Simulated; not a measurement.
# GeSe4, a composed functional: a self-consistent calculation at fixed positions

Program: an electronic-structure code (development build), plane waves with its own PAW datasets. The cell is a known structure type with other elements put in, then strained and with its atoms displaced. It was generated, and needn't be a real material.

## Input

Lengths are in Å, energies in eV and positions fractional. Keys for the starting density, mixing and convergence are left out.

```yaml
crystal:
  lattice:
    - [5.100633, 0.021653, 0.053807]
    - [0.021653, 5.232401, 0.213592]
    - [0.053807, 0.213592, 5.211322]
  atoms:
    - { symbol: Ge, position: [0.000258, 0.984946, 0.01408] }
    - { symbol: Se, position: [0.245734, 0.242878, 0.234457] }
    - { symbol: Se, position: [0.750868, 0.723091, 0.224109] }
    - { symbol: Se, position: [0.261872, 0.74925, 0.76095] }
    - { symbol: Se, position: [0.74631, 0.245351, 0.762825] }
kpoints:
  mp_grid: { grid: [2, 2, 2], shift: [0, 0, 0] }
magnetization:
  spin_polarized: false
scf:
  occupations: { method: fermi_dirac, width: 0.0155 }
hamiltonian:
  pseudopotentials: { kind: paw }
  xc: { preset: r2scan0, exx: 0.173 }
basis:
  ecutwfc: 500
```

## Result

The hybrid ran on the mesh above. Its free energy and density were then corrected to a 4×4×4 mesh, by adding the change that an r2SCAN run showed between the two meshes.

- Free energy: -26209.2759 eV per cell, -5241.8552 eV per atom (its zero depends on the PAW datasets)
- Valence electrons: 78
- k-points at the start of the run: 8
- Spin: not polarised

Electrons near each atom are the smooth valence density's integral over a sphere (radii in Å: Ge 1.40, Se 1.40). The spheres may overlap, only waves up to 11 Å⁻¹ are summed, and the values aren't ionic charges.

| Atom | Electrons |
|---|---|
| Ge 1 | 13.74 |
| Se 2 | 14.80 |
| Se 3 | 15.01 |
| Se 4 | 14.77 |
| Se 5 | 14.84 |

Long-wave Fourier components of the smooth valence density, as its integral over the cell times exp(-iG·r), in electrons:

| h k l | d, Å | Re | Im |
|---|---|---|---|
| 0 1 0 | 5.219 | 10.6 | 0.98 |
| 0 0 1 | 5.197 | 17.6 | -0.90 |
| 1 0 0 | 5.100 | 11.0 | 0.09 |
| 0 1 1 | 3.843 | 10.2 | 2.50 |
| 1 0 1 | 3.678 | 10.3 | -1.59 |
| 1 1 0 | 3.661 | 10.5 | -2.06 |
| 1 -1 0 | 3.635 | 10.3 | -2.29 |
| 1 0 -1 | 3.604 | 10.4 | 3.40 |
| 0 1 -1 | 3.541 | 10.2 | 0.76 |
| 1 1 1 | 3.099 | 6.26 | 43.3 |
| 1 -1 -1 | 3.039 | 13.9 | 42.8 |
| 1 -1 1 | 2.921 | 7.59 | -44.1 |
| 1 1 -1 | 2.897 | 10.4 | -40.5 |
| 0 2 0 | 2.610 | -30.0 | -3.13 |

This state isn't known to be the ground state.
